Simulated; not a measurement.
# Rh8, PBE: a self-consistent calculation at fixed positions

Program: an electronic-structure code (development build), plane waves with its own PAW datasets. The cell is strained, with displaced atoms. It was generated, and needn't be a real material.

## Input

Lengths are in Å, energies in eV and positions fractional. Keys for the starting density, mixing and convergence are left out.

```yaml
crystal:
  lattice:
    - [1.864863, 3.635186, 5.410037]
    - [3.610353, -0.057717, 0.078269]
    - [1.708326, 3.570039, -1.707735]
  atoms:
    - { symbol: Rh, position: [0.011392, 0.985928, 0.991813] }
    - { symbol: Rh, position: [0.495515, 0.015652, 0.477234] }
    - { symbol: Rh, position: [0.737523, 0.554085, 0.215419] }
    - { symbol: Rh, position: [0.132078, 0.229438, 0.368716] }
    - { symbol: Rh, position: [0.252875, 0.507478, 0.741399] }
    - { symbol: Rh, position: [0.387054, 0.773788, 0.128574] }
    - { symbol: Rh, position: [0.618756, 0.233021, 0.908948] }
    - { symbol: Rh, position: [0.890031, 0.748506, 0.612128] }
kpoints:
  mp_grid: { grid: [3, 6, 5], shift: [0.5, 0.0, 0.5] }
magnetization:
  spin_polarized: false
scf:
  occupations: { method: fermi_dirac }
  lower_state_search: "off"
hamiltonian:
  pseudopotentials: { kind: paw }
  xc: pbe
basis:
  ecutwfc: 420
```

## Result

- Free energy: -51216.8913 eV per cell, -6402.1114 eV per atom (its zero depends on the PAW datasets)
- Energy extrapolated to zero smearing: -51216.7509 eV per cell
- Valence electrons: 136
- k-points at the start of the run: 46
- Spin: not polarised

Electrons near each atom are the smooth valence density's integral over a sphere (radii in Å: Rh 1.40). The spheres may overlap, only waves up to 11 Å⁻¹ are summed, and the values aren't ionic charges.

| Atom | Electrons |
|---|---|
| Rh 1 | 17.06 |
| Rh 2 | 17.26 |
| Rh 3 | 17.18 |
| Rh 4 | 17.15 |
| Rh 5 | 17.13 |
| Rh 6 | 17.37 |
| Rh 7 | 17.23 |
| Rh 8 | 16.97 |

Long-wave Fourier components of the smooth valence density, as its integral over the cell times exp(-iG·r), in electrons:

| h k l | d, Å | Re | Im |
|---|---|---|---|
| 1 0 0 | 6.430 | -2.20 | -2.67 |
| 0 0 1 | 3.954 | 3.35 | -4.32 |
| 1 0 1 | 3.613 | -0.47 | 9.39 |
| 0 1 0 | 3.270 | 4.86 | 4.28 |
| 2 0 0 | 3.215 | 3.72 | -2.58 |
| 1 1 0 | 3.209 | -3.98 | 0.85 |
| 1 1 1 | 3.186 | -3.48 | 2.43 |
| 1 0 -1 | 3.167 | -4.42 | -0.52 |
| 0 1 1 | 3.064 | 1.19 | -3.34 |
| 2 0 1 | 2.696 | -3.49 | -4.55 |
| 1 -1 0 | 2.689 | 3.02 | -3.93 |
| 2 1 1 | 2.683 | 1.73 | 0.88 |
| 2 1 0 | 2.590 | 0.53 | -1.03 |
| 1 -1 -1 | 2.478 | 0.12 | 0.90 |

This state isn't known to be the ground state.
